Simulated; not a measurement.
# PGe, a composed functional: a self-consistent calculation at fixed positions

Program: an electronic-structure code (development build), plane waves with its own PAW datasets. The cell is a known structure type with other elements put in, at an estimated volume, with no exact symmetry. It was generated, and needn't be a real material.

## Input

Lengths are in Å, energies in eV and positions fractional. Keys for the starting density, mixing and convergence are left out.

```yaml
crystal:
  lattice:
    - [0.01094027, 2.6045838, 2.57262628]
    - [2.56617211, 0.021645, 2.56192155]
    - [2.58091981, 2.60862677, 0.0068963]
  atoms:
    - { symbol: P, position: [0.24931, 0.251849, 0.241409] }
    - { symbol: Ge, position: [0.987771, 0.032623, 0.970295] }
kpoints:
  mp_grid: { grid: [6, 6, 6], shift: [0.5, 0.5, 0.0] }
magnetization:
  spin_polarized: false
scf:
  occupations: { method: gaussian, width: 0.0144 }
  lower_state_search: "off"
hamiltonian:
  pseudopotentials: { kind: paw }
  xc: { exchange: slater, correlation: lyp }
basis:
  ecutwfc: 420
```

## Result

- Free energy: -4890.6021 eV per cell, -2445.3011 eV per atom (its zero depends on the PAW datasets)
- Energy extrapolated to zero smearing: -4890.6021 eV per cell
- Valence electrons: 19
- k-points at the start of the run: 108
- Spin: not polarised

Electrons near each atom are the smooth valence density's integral over a sphere (radii in Å: P 1.39, Ge 1.40). The spheres may overlap, only waves up to 11 Å⁻¹ are summed, and the values aren't ionic charges.

| Atom | Electrons |
|---|---|
| P 1 | 5.08 |
| Ge 2 | 13.56 |

Long-wave Fourier components of the smooth valence density, as its integral over the cell times exp(-iG·r), in electrons:

| h k l | d, Å | Re | Im |
|---|---|---|---|
| 1 1 1 | 2.989 | 9.54 | 2.32 |
| 0 0 1 | 2.979 | 9.54 | 0.04 |
| 1 0 0 | 2.973 | 9.58 | -1.00 |
| 0 1 0 | 2.956 | 9.36 | -3.66 |
| 1 0 1 | 2.596 | 7.33 | 2.24 |
| 0 1 1 | 2.568 | 7.61 | -0.21 |
| 1 1 0 | 2.564 | 7.54 | -1.11 |
| 1 1 2 | 1.835 | 6.73 | 1.66 |
| 2 1 1 | 1.830 | 6.84 | 0.92 |
| 0 1 -1 | 1.818 | 6.34 | -2.58 |
| 1 -1 0 | 1.817 | 6.59 | 1.88 |
| 1 0 -1 | 1.816 | 6.78 | -0.74 |
| 1 2 1 | 1.813 | 6.75 | -0.98 |
| 2 1 2 | 1.569 | 5.47 | 2.03 |

This state isn't known to be the ground state.
